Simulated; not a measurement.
# RbO8AuSe2P, a composed functional: a self-consistent calculation at fixed positions

Program: an electronic-structure code (development build), plane waves with its own PAW datasets. The cell is a crystal's, with a point defect. It was generated, and needn't be a real material.

## Input

Lengths are in Å, energies in eV and positions fractional. Keys for the starting density, mixing and convergence are left out.

```yaml
crystal:
  lattice:
    - [-0.027323, 5.474796, 0.01079]
    - [5.679672, -2.765593, -0.04974]
    - [3.513771, -0.030879, -6.986024]
  atoms:
    - { symbol: Rb, position: [0.49458, 0.997067, 0.499003] }
    - { symbol: O, position: [0.678826, 0.354255, 0.071566] }
    - { symbol: O, position: [0.326849, 0.652947, 0.925327] }
    - { symbol: Au, position: [0.005218, 0.001801, 0.997486] }
    - { symbol: O, position: [0.369572, 0.23163, 0.786841] }
    - { symbol: O, position: [0.131854, 0.763508, 0.208277] }
    - { symbol: O, position: [0.630442, 0.773671, 0.20728] }
    - { symbol: O, position: [0.863888, 0.238105, 0.791254] }
    - { symbol: Se, position: [0.697194, 0.402604, 0.838719] }
    - { symbol: Se, position: [0.296509, 0.599133, 0.160791] }
    - { symbol: O, position: [0.855966, 0.710447, 0.669957] }
    - { symbol: O, position: [0.1471, 0.295265, 0.327693] }
    - { symbol: P, position: [0.804308, 0.575593, 0.503883] }
kpoints:
  mp_grid: { grid: [4, 4, 3], shift: [0.0, 0.0, 0.5] }
magnetization:
  spin_polarized: false
scf:
  occupations: { method: gaussian, width: 0.2496 }
  lower_state_search: "off"
hamiltonian:
  pseudopotentials: { kind: paw }
  xc: { exchange: { pbe: 0.41, slater: 0.59 }, correlation: pbe }
basis:
  ecutwfc: 420
```

## Result

- Free energy: -32062.1978 eV per cell, -2466.3229 eV per atom (its zero depends on the PAW datasets)
- Energy extrapolated to zero smearing: -32062.1289 eV per cell
- Valence electrons: 113
- k-points at the start of the run: 26
- Spin: not polarised

Electrons near each atom are the smooth valence density's integral over a sphere (radii in Å: Rb 1.40, O 0.95, Au 1.40, Se 1.40, P 1.39). The spheres may overlap, only waves up to 11 Å⁻¹ are summed, and the values aren't ionic charges.

| Atom | Electrons |
|---|---|
| Rb 1 | 7.43 |
| O 2 | 5.57 |
| O 3 | 5.58 |
| Au 4 | 17.89 |
| O 5 | 5.59 |
| O 6 | 5.62 |
| O 7 | 5.59 |
| O 8 | 5.58 |
| Se 9 | 17.33 |
| Se 10 | 17.19 |
| O 11 | 5.82 |
| O 12 | 5.72 |
| P 13 | 4.58 |

Long-wave Fourier components of the smooth valence density, as its integral over the cell times exp(-iG·r), in electrons:

| h k l | d, Å | Re | Im |
|---|---|---|---|
| 0 0 1 | 6.958 | 31.6 | 0.36 |
| 0 1 1 | 5.425 | 17.9 | -1.46 |
| 0 1 0 | 5.042 | -9.49 | 1.57 |
| 1 -1 0 | 4.826 | 2.52 | -3.64 |
| 1 0 0 | 4.797 | 3.54 | 2.08 |
| 1 -1 -1 | 4.455 | -15.5 | 2.06 |
| 1 0 1 | 4.415 | -15.4 | -3.31 |
| 0 1 2 | 3.781 | 44.7 | 1.74 |
| 1 -1 1 | 3.608 | 29.7 | 2.67 |
| 1 0 -1 | 3.606 | 29.0 | -1.86 |
| 0 0 2 | 3.479 | -6.00 | 0.08 |
| 0 1 -1 | 3.410 | -21.1 | -0.79 |
| 1 -1 -2 | 3.176 | -0.32 | -2.65 |
| 1 0 2 | 3.155 | -0.12 | 1.35 |

This state isn't known to be the ground state.
